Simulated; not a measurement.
# Sb4Ce2, r2SCAN: a self-consistent calculation at fixed positions

Program: an electronic-structure code (development build), plane waves with its own PAW datasets. The cell is a known structure type with other elements put in, then strained and with its atoms displaced. It was generated, and needn't be a real material.

## Input

Lengths are in Å, energies in eV and positions fractional. Keys for the starting density, mixing and convergence are left out.

```yaml
crystal:
  lattice:
    - [-0.007317, 4.660965, -0.026219]
    - [4.810372, -0.007317, 0.042212]
    - [2.330428, 2.370984, -7.797977]
  atoms:
    - { symbol: Sb, position: [0.415939, 0.423311, 0.183551] }
    - { symbol: Sb, position: [0.184078, 0.649828, 0.673091] }
    - { symbol: Sb, position: [0.407303, 0.858974, 0.309635] }
    - { symbol: Sb, position: [0.603848, 0.600705, 0.838336] }
    - { symbol: Ce, position: [0.023532, 0.013213, 0.980165] }
    - { symbol: Ce, position: [0.738595, 0.25396, 0.501114] }
kpoints:
  mp_grid: { grid: [4, 4, 3], shift: [0.5, 0.0, 0.5] }
magnetization:
  spin_polarized: false
scf:
  occupations: { method: fermi_dirac }
  lower_state_search: standard
hamiltonian:
  pseudopotentials: { kind: paw }
  xc: r2scan
basis:
  ecutwfc: 500
```

## Result

- Free energy: -39176.5876 eV per cell, -6529.4313 eV per atom (its zero depends on the PAW datasets)
- Energy extrapolated to zero smearing: -39176.3267 eV per cell
- Valence electrons: 84
- k-points at the start of the run: 24
- Spin: not polarised

Electrons near each atom are the smooth valence density's integral over a sphere (radii in Å: Sb 1.40, Ce 1.40). The spheres may overlap, only waves up to 11 Å⁻¹ are summed, and the values aren't ionic charges.

| Atom | Electrons |
|---|---|
| Sb 1 | 13.40 |
| Sb 2 | 13.33 |
| Sb 3 | 13.38 |
| Sb 4 | 13.36 |
| Ce 5 | 9.26 |
| Ce 6 | 9.25 |

Long-wave Fourier components of the smooth valence density, as its integral over the cell times exp(-iG·r), in electrons:

| h k l | d, Å | Re | Im |
|---|---|---|---|
| 0 0 1 | 7.805 | 1.30 | -0.18 |
| 0 1 0 | 4.620 | -11.8 | 11.8 |
| 0 1 1 | 4.574 | -11.6 | -9.83 |
| 1 0 1 | 4.480 | -7.36 | 15.4 |
| 1 0 0 | 4.452 | -17.3 | -9.39 |
| 0 0 2 | 3.902 | -13.2 | 1.68 |
| 0 1 -1 | 3.564 | 7.64 | 9.18 |
| 0 1 2 | 3.501 | 6.29 | -6.00 |
| 1 0 2 | 3.491 | 5.49 | 6.45 |
| 1 0 -1 | 3.452 | 6.09 | -12.1 |
| 1 -1 0 | 3.352 | 0.67 | 4.34 |
| 1 1 1 | 3.342 | 0.62 | 0.14 |
| 1 -1 1 | 3.103 | 26.7 | -1.43 |
| 1 1 0 | 3.077 | 20.2 | -3.01 |

This state isn't known to be the ground state.
